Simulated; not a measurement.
# Fe4Al4, r2SCAN: a self-consistent calculation at fixed positions

Program: an electronic-structure code (development build), plane waves with its own PAW datasets. The cell is strained, with displaced atoms. It was generated, and needn't be a real material.

## Input

Lengths are in Å, energies in eV and positions fractional. Keys for the starting density, mixing and convergence are left out.

```yaml
crystal:
  lattice:
    - [2.892029, 0.153613, -3.02575]
    - [0.115298, 5.960863, -0.191928]
    - [2.900186, -0.038315, 3.033907]
  atoms:
    - { symbol: Fe, position: [0.999033, 0.223605, 0.512087] }
    - { symbol: Fe, position: [0.003766, 0.743912, 0.515483] }
    - { symbol: Fe, position: [0.507203, 0.229115, 0.013092] }
    - { symbol: Fe, position: [0.524011, 0.756891, 0.980772] }
    - { symbol: Al, position: [0.990286, 0.985963, 0.032559] }
    - { symbol: Al, position: [0.990894, 0.49797, 0.995323] }
    - { symbol: Al, position: [0.518933, 0.999557, 0.478186] }
    - { symbol: Al, position: [0.523312, 0.492178, 0.47897] }
kpoints:
  mp_grid: { grid: [4, 3, 4], shift: [0.0, 0.5, 0.0] }
magnetization:
  spin_polarized: false
scf:
  occupations: { method: fermi_dirac }
  lower_state_search: "off"
hamiltonian:
  pseudopotentials: { kind: paw }
  xc: r2scan
basis:
  ecutwfc: 500
```

## Result

- Free energy: -20104.5229 eV per cell, -2513.0654 eV per atom (its zero depends on the PAW datasets)
- Energy extrapolated to zero smearing: -20104.3391 eV per cell
- Valence electrons: 76
- k-points at the start of the run: 26
- Spin: not polarised

Electrons near each atom are the smooth valence density's integral over a sphere (radii in Å: Fe 1.40, Al 1.40). The spheres may overlap, only waves up to 11 Å⁻¹ are summed, and the values aren't ionic charges.

| Atom | Electrons |
|---|---|
| Fe 1 | 15.86 |
| Fe 2 | 15.87 |
| Fe 3 | 15.87 |
| Fe 4 | 15.88 |
| Al 5 | 2.56 |
| Al 6 | 2.37 |
| Al 7 | 2.57 |
| Al 8 | 2.36 |

Long-wave Fourier components of the smooth valence density, as its integral over the cell times exp(-iG·r), in electrons:

| h k l | d, Å | Re | Im |
|---|---|---|---|
| 0 1 0 | 5.948 | 4.42 | 0.36 |
| 0 0 1 | 4.192 | -0.05 | 2.20 |
| 1 0 0 | 4.173 | 0.18 | 2.96 |
| 1 1 0 | 3.539 | -1.56 | 0.48 |
| 0 1 -1 | 3.453 | 3.35 | 0.21 |
| 0 1 1 | 3.402 | -2.22 | -0.16 |
| 1 -1 0 | 3.305 | 0.35 | -0.13 |
| 1 0 -1 | 3.025 | -43.6 | 0.73 |
| 0 2 0 | 2.974 | -42.6 | -6.46 |
| 1 0 1 | 2.894 | -43.0 | 3.93 |
| 1 1 -1 | 2.769 | -6.75 | 0.24 |
| 1 1 1 | 2.644 | -2.71 | -0.04 |
| 1 -1 -1 | 2.629 | 0.16 | -0.13 |
| 1 -1 1 | 2.563 | -3.57 | 0.45 |

This state isn't known to be the ground state.
